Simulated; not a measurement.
# Ag2Cu2S2, LDA: a self-consistent calculation at fixed positions

Program: an electronic-structure code (development build), plane waves with its own PAW datasets. The cell is a crystal's, with a point defect. It was generated, and needn't be a real material.

## Input

Lengths are in Å, energies in eV and positions fractional. Keys for the starting density, mixing and convergence are left out.

```yaml
crystal:
  lattice:
    - [1.988603, 3.202667, 0.079165]
    - [2.032007, -3.229291, 0.044343]
    - [-0.242419, -0.041926, -7.675172]
  atoms:
    - { symbol: Ag, position: [0.479325, 0.569078, 0.753582] }
    - { symbol: Cu, position: [0.547838, 0.480555, 0.258634], spin: 1, spin_axis: [-0.24925, -0.72251, -0.64486] }
    - { symbol: Cu, position: [0.006834, 0.043638, 0.52348], spin: 1, spin_axis: [-0.66682, 0.73356, -0.13129] }
    - { symbol: Ag, position: [0.923307, 0.95192, 0.00542] }
    - { symbol: S, position: [0.835523, 0.188936, 0.721844] }
    - { symbol: S, position: [0.238875, 0.816038, 0.235061] }
kpoints:
  mp_grid: { grid: [5, 5, 3], shift: [0.0, 0.0, 0.5] }
magnetization:
  noncollinear: true
  spin_orbit: false
scf:
  occupations: { method: fermi_dirac, width: 0.0164 }
hamiltonian:
  pseudopotentials: { kind: paw }
  xc: lda
basis:
  ecutwfc: 420
```

## Result

- Free energy: -29764.7171 eV per cell, -4960.7862 eV per atom (its zero depends on the PAW datasets)
- Energy extrapolated to zero smearing: -29764.7171 eV per cell
- Valence electrons: 88
- k-points at the start of the run: 38
- Spin: spinor wavefunctions, with every site's spin moment under 0.01 μB

Electrons near each atom are the smooth valence density's integral over a sphere (radii in Å: Ag 1.40, Cu 1.40, S 1.32). The spheres may overlap, only waves up to 11 Å⁻¹ are summed, and the values aren't ionic charges.

| Atom | Electrons |
|---|---|
| Ag 1 | 18.69 |
| Cu 2 | 18.88 |
| Cu 3 | 18.96 |
| Ag 4 | 18.29 |
| S 5 | 6.36 |
| S 6 | 5.62 |

Long-wave Fourier components of the smooth valence density, as the integral over the cell of the density times exp(-iG·r), in electrons:

| h k l | d, Å | Re | Im |
|---|---|---|---|
| 0 0 1 | 7.664 | -1.25 | 1.61 |
| 0 0 2 | 3.832 | -7.58 | -5.21 |
| 0 1 0 | 3.427 | 2.64 | 3.81 |
| 1 0 0 | 3.384 | 1.03 | 8.02 |
| 1 -1 0 | 3.216 | 48.1 | 7.72 |
| 0 1 -1 | 3.185 | 0.15 | 4.36 |
| 1 0 -1 | 3.165 | -4.04 | 1.37 |
| 0 1 1 | 3.075 | -2.82 | 13.3 |
| 1 0 1 | 3.031 | -1.55 | 9.88 |
| 1 -1 -1 | 2.977 | 14.2 | -0.89 |
| 1 -1 1 | 2.953 | -18.2 | -1.39 |
| 0 1 -2 | 2.616 | 46.6 | 3.62 |
| 1 0 -2 | 2.614 | 45.9 | 9.43 |
| 0 0 3 | 2.555 | 0.78 | 7.14 |

This state isn't known to be the ground state.
